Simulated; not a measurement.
# SrTiO3, r2SCAN: a self-consistent calculation at fixed positions

Program: an electronic-structure code (development build), plane waves with its own PAW datasets. The cell is strained, with displaced atoms. It was generated, and needn't be a real material.

## Input

Lengths are in Å, energies in eV and positions fractional. Keys for the starting density, mixing and convergence are left out.

```yaml
crystal:
  lattice:
    - [3.957801, -0.063281, 0.093522]
    - [-0.063281, 3.96242, -0.061924]
    - [0.093522, -0.061924, 3.969328]
  atoms:
    - { symbol: Sr, position: [0.006966, 0.988506, 0.987949] }
    - { symbol: Ti, position: [0.484224, 0.457594, 0.456988] }
    - { symbol: O, position: [0.99008, 0.544707, 0.514091] }
    - { symbol: O, position: [0.424377, 0.980208, 0.532675] }
    - { symbol: O, position: [0.486408, 0.511924, 0.014595] }
kpoints:
  mp_grid: { grid: [5, 5, 5], shift: [0.0, 0.0, 0.5] }
magnetization:
  spin_polarized: true
scf:
  occupations: { method: fermi_dirac }
hamiltonian:
  pseudopotentials: { kind: paw }
  xc: r2scan
basis:
  ecutwfc: 500
```

## Result

- Free energy: -7773.9455 eV per cell, -1554.7891 eV per atom (its zero depends on the PAW datasets)
- Energy extrapolated to zero smearing: -7773.9455 eV per cell
- Valence electrons: 40
- k-points at the start of the run: 63
- Spin: collinear, with every site's spin moment under 0.01 μB

Electrons near each atom are the smooth valence density's integral over a sphere (radii in Å: Sr 1.40, Ti 1.40, O 0.95). The spheres may overlap, only waves up to 11 Å⁻¹ are summed, and the values aren't ionic charges.

| Atom | Electrons |
|---|---|
| Sr 1 | 8.07 |
| Ti 2 | 11.90 |
| O 3 | 5.73 |
| O 4 | 5.74 |
| O 5 | 5.77 |

Long-wave Fourier components of the smooth valence density, as its integral over the cell times exp(-iG·r), in electrons:

| h k l | d, Å | Re | Im |
|---|---|---|---|
| 0 0 1 | 3.965 | -7.28 | -0.79 |
| 0 1 0 | 3.959 | -7.17 | 0.67 |
| 1 0 0 | 3.953 | -6.99 | -3.62 |
| 1 0 1 | 2.867 | 6.21 | 3.98 |
| 0 1 -1 | 2.845 | 6.92 | -2.40 |
| 1 -1 0 | 2.842 | 7.13 | -3.97 |
| 0 1 1 | 2.760 | 5.37 | 3.60 |
| 1 1 0 | 2.755 | 6.91 | 1.07 |
| 1 0 -1 | 2.736 | 5.54 | -0.36 |
| 1 -1 1 | 2.372 | 8.67 | 0.99 |
| 1 1 1 | 2.275 | 8.91 | -3.04 |
| 1 -1 -1 | 2.252 | 7.63 | 6.07 |
| 1 1 -1 | 2.251 | 7.04 | 1.82 |
| 0 0 2 | 1.982 | 14.9 | 0.42 |

This state isn't known to be the ground state.
